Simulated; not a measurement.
# Lu, PBE: a self-consistent calculation at fixed positions

Program: an electronic-structure code (development build), plane waves with its own PAW datasets. The system is an isolated atom, molecule or cluster in a periodic box.

## Input

Lengths are in Å, energies in eV and positions fractional. Keys for the starting density, mixing and convergence are left out.

```yaml
crystal:
  lattice:
    - [6.315766, 0.0, 0.0]
    - [0.0, 5.421519, 0.0]
    - [0.0, 0.0, 7.784774]
  atoms:
    - { symbol: Lu, position: [0.669154, 0.417993, 0.838143] }
kpoints:
  mp_grid: { grid: [1, 1, 1], shift: [0.0, 0.0, 0.0] }
magnetization:
  spin_polarized: false
scf:
  occupations: { method: fermi_dirac }
  lower_state_search: "off"
hamiltonian:
  pseudopotentials: { kind: paw }
  xc: pbe
basis:
  ecutwfc: 420
```

## Result

- Free energy: -14729.4507 eV per cell, -14729.4507 eV per atom (its zero depends on the PAW datasets)
- Energy extrapolated to zero smearing: -14729.3364 eV per cell
- Valence electrons: 25
- k-points at the start of the run: 1
- Spin: not polarised

Electrons near each atom are the smooth valence density's integral over a sphere (radii in Å: Lu 1.40). The spheres may overlap, only waves up to 11 Å⁻¹ are summed, and the values aren't ionic charges.

| Atom | Electrons |
|---|---|
| Lu 1 | 22.62 |

Long-wave Fourier components of the smooth valence density, as its integral over the cell times exp(-iG·r), in electrons:

| h k l | d, Å | Re | Im |
|---|---|---|---|
| 0 0 1 | 7.785 | 12.2 | 19.7 |
| 1 0 0 | 6.316 | -10.8 | 19.4 |
| 0 1 0 | 5.421 | -18.6 | -10.5 |
| 1 0 1 | 4.905 | -20.9 | 0.96 |
| 1 0 -1 | 4.905 | 10.2 | 18.3 |
| 0 1 1 | 4.449 | -0.78 | -20.2 |
| 0 1 -1 | 4.449 | -17.7 | 9.73 |
| 1 1 0 | 4.114 | 16.8 | -10.2 |
| 1 -1 0 | 4.114 | -0.14 | -19.6 |
| 0 0 2 | 3.892 | -8.75 | 17.5 |
| 1 1 1 | 3.637 | 16.7 | 8.48 |
| 1 1 -1 | 3.637 | 0.12 | -18.7 |
| 1 -1 1 | 3.637 | 15.9 | -9.98 |
| 1 -1 -1 | 3.637 | -16.0 | -9.74 |

This state isn't known to be the ground state.
